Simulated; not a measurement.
# Ti2N2Br2, a composed functional: a self-consistent calculation at fixed positions

Program: an electronic-structure code (development build), plane waves with its own PAW datasets. The cell is strained, with displaced atoms. It was generated, and needn't be a real material.

## Input

Lengths are in Å, energies in eV and positions fractional. Keys for the starting density, mixing and convergence are left out.

```yaml
crystal:
  lattice:
    - [3.982421, -0.015207, 0.009653]
    - [-0.012968, 3.483575, 0.008984]
    - [0.02048, 0.022351, 8.624484]
  atoms:
    - { symbol: Ti, position: [0.019747, 0.512218, 0.0828], spin: 1.0 }
    - { symbol: Ti, position: [0.525787, 0.047614, 0.93356], spin: 1.0 }
    - { symbol: "N", position: [0.980837, 0.958782, 0.970185] }
    - { symbol: "N", position: [0.487217, 0.514895, 0.061353] }
    - { symbol: Br, position: [0.992654, 0.022594, 0.335423] }
    - { symbol: Br, position: [0.492717, 0.4954, 0.662585] }
kpoints:
  mp_grid: { grid: [3, 3, 1], shift: [0, 0, 0] }
magnetization:
  spin_polarized: true
scf:
  occupations: { method: fermi_dirac, width: 0.0204 }
hamiltonian:
  pseudopotentials: { kind: paw }
  xc:
    exchange: pbe
    correlation: pbe
    exx: { coeff: 0.263, omega: 0.13 }
basis:
  ecutwfc: 420
```

## Result

The hybrid ran on the mesh above. Its free energy and density were then corrected to a 5×5×2 mesh, by adding the change that a PBE run showed between the two meshes.

- Free energy: -11343.7052 eV per cell, -1890.6175 eV per atom (its zero depends on the PAW datasets)
- Valence electrons: 48
- k-points at the start of the run: 5
- Spin: collinear, with every site's spin moment under 0.01 μB

Electrons near each atom are the smooth valence density's integral over a sphere (radii in Å: Ti 1.40, N 1.02, Br 1.40). The spheres may overlap, only waves up to 11 Å⁻¹ are summed, and the values aren't ionic charges.

| Atom | Electrons |
|---|---|
| Ti 1 | 11.62 |
| Ti 2 | 11.29 |
| N 3 | 5.09 |
| N 4 | 5.02 |
| Br 5 | 6.04 |
| Br 6 | 6.00 |

Long-wave Fourier components of the smooth valence density, as the integral over the cell of the density times exp(-iG·r), in electrons:

| h k l | d, Å | Re | Im |
|---|---|---|---|
| 0 0 1 | 8.624 | 22.2 | -1.97 |
| 0 0 2 | 4.312 | 13.1 | -2.59 |
| 1 0 0 | 3.982 | 0.05 | 0.48 |
| 1 0 1 | 3.622 | -1.02 | -11.0 |
| 1 0 -1 | 3.609 | 0.87 | 11.9 |
| 0 1 0 | 3.483 | -0.48 | -1.00 |
| 0 1 1 | 3.236 | 0.98 | 3.04 |
| 0 1 -1 | 3.224 | -0.62 | -3.04 |
| 1 0 2 | 2.933 | -2.62 | -2.29 |
| 1 0 -2 | 2.919 | 1.68 | 3.34 |
| 0 0 3 | 2.875 | 11.9 | -1.58 |
| 0 1 2 | 2.717 | 3.41 | 17.8 |
| 0 1 -2 | 2.703 | -0.50 | -17.4 |
| 1 -1 0 | 2.632 | -2.31 | -0.03 |

This state isn't known to be the ground state. A hybrid can settle in a wrong state on a partly filled d or f shell, so these values are doubtful.
